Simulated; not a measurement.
# Mn12O, PBE: a self-consistent calculation at fixed positions

Program: an electronic-structure code (development build), plane waves with its own PAW datasets. The cell is a known structure type with other elements put in, then strained and with its atoms displaced. It was generated, and needn't be a real material.

## Input

Lengths are in Å, energies in eV and positions fractional. Keys for the starting density, mixing and convergence are left out.

```yaml
crystal:
  lattice:
    - [0.024626, 0.007867, 4.709918]
    - [4.45041, -4.281115, 2.370046]
    - [4.244615, 4.099946, -2.325709]
  atoms:
    - { symbol: Mn, position: [0.049183, 0.354651, 0.380784] }
    - { symbol: Mn, position: [0.349763, 0.643702, 0.353583] }
    - { symbol: Mn, position: [0.012486, 0.63702, 0.635627] }
    - { symbol: Mn, position: [0.651926, 0.334681, 0.637564] }
    - { symbol: Mn, position: [0.51802, 0.00846, 0.502485] }
    - { symbol: Mn, position: [0.498876, 0.480861, 0.996481] }
    - { symbol: Mn, position: [0.042179, 0.991916, 0.483302] }
    - { symbol: Mn, position: [0.987938, 0.517554, 0.97755] }
    - { symbol: Mn, position: [0.524527, 0.792193, 0.788303] }
    - { symbol: Mn, position: [0.304602, 0.225778, 0.818544] }
    - { symbol: Mn, position: [0.450481, 0.218209, 0.198477] }
    - { symbol: Mn, position: [0.74529, 0.77969, 0.245723] }
    - { symbol: O, position: [0.987943, 0.017236, 0.018611] }
kpoints:
  mp_grid: { grid: [5, 3, 3], shift: [0.0, 0.0, 0.0] }
magnetization:
  spin_polarized: false
scf:
  occupations: { method: fermi_dirac }
  lower_state_search: "off"
hamiltonian:
  pseudopotentials: { kind: paw }
  xc: pbe
basis:
  ecutwfc: 420
```

## Result

- Free energy: -47342.7155 eV per cell, -3641.7473 eV per atom (its zero depends on the PAW datasets)
- Energy extrapolated to zero smearing: -47342.3253 eV per cell
- Valence electrons: 186
- k-points at the start of the run: 23
- Spin: not polarised

Electrons near each atom are the smooth valence density's integral over a sphere (radii in Å: Mn 1.40, O 0.95). The spheres may overlap, only waves up to 11 Å⁻¹ are summed, and the values aren't ionic charges.

| Atom | Electrons |
|---|---|
| Mn 1 | 14.67 |
| Mn 2 | 14.56 |
| Mn 3 | 14.71 |
| Mn 4 | 14.54 |
| Mn 5 | 15.10 |
| Mn 6 | 14.99 |
| Mn 7 | 14.93 |
| Mn 8 | 15.11 |
| Mn 9 | 14.66 |
| Mn 10 | 14.89 |
| Mn 11 | 14.86 |
| Mn 12 | 14.73 |
| O 13 | 5.23 |

Long-wave Fourier components of the smooth valence density, as its integral over the cell times exp(-iG·r), in electrons:

| h k l | d, Å | Re | Im |
|---|---|---|---|
| 0 1 0 | 6.165 | -15.9 | -2.54 |
| 0 0 1 | 5.909 | -16.7 | -0.06 |
| 0 1 1 | 4.344 | -19.9 | -7.52 |
| 0 1 -1 | 4.192 | -23.9 | -1.35 |
| 1 1 0 | 4.159 | -22.9 | 9.48 |
| 1 0 -1 | 4.123 | -9.99 | 3.69 |
| 1 0 0 | 4.113 | -13.7 | -6.40 |
| 1 1 -1 | 4.100 | -13.9 | 2.23 |
| 0 2 0 | 3.083 | -4.58 | -0.09 |
| 1 2 0 | 3.027 | 4.67 | -4.53 |
| 1 -1 -1 | 3.004 | 7.04 | 6.33 |
| 1 2 -1 | 2.978 | -4.40 | -3.73 |
| 1 -1 0 | 2.974 | 5.38 | -4.67 |
| 1 1 1 | 2.969 | 1.51 | 1.08 |

This state isn't known to be the ground state.
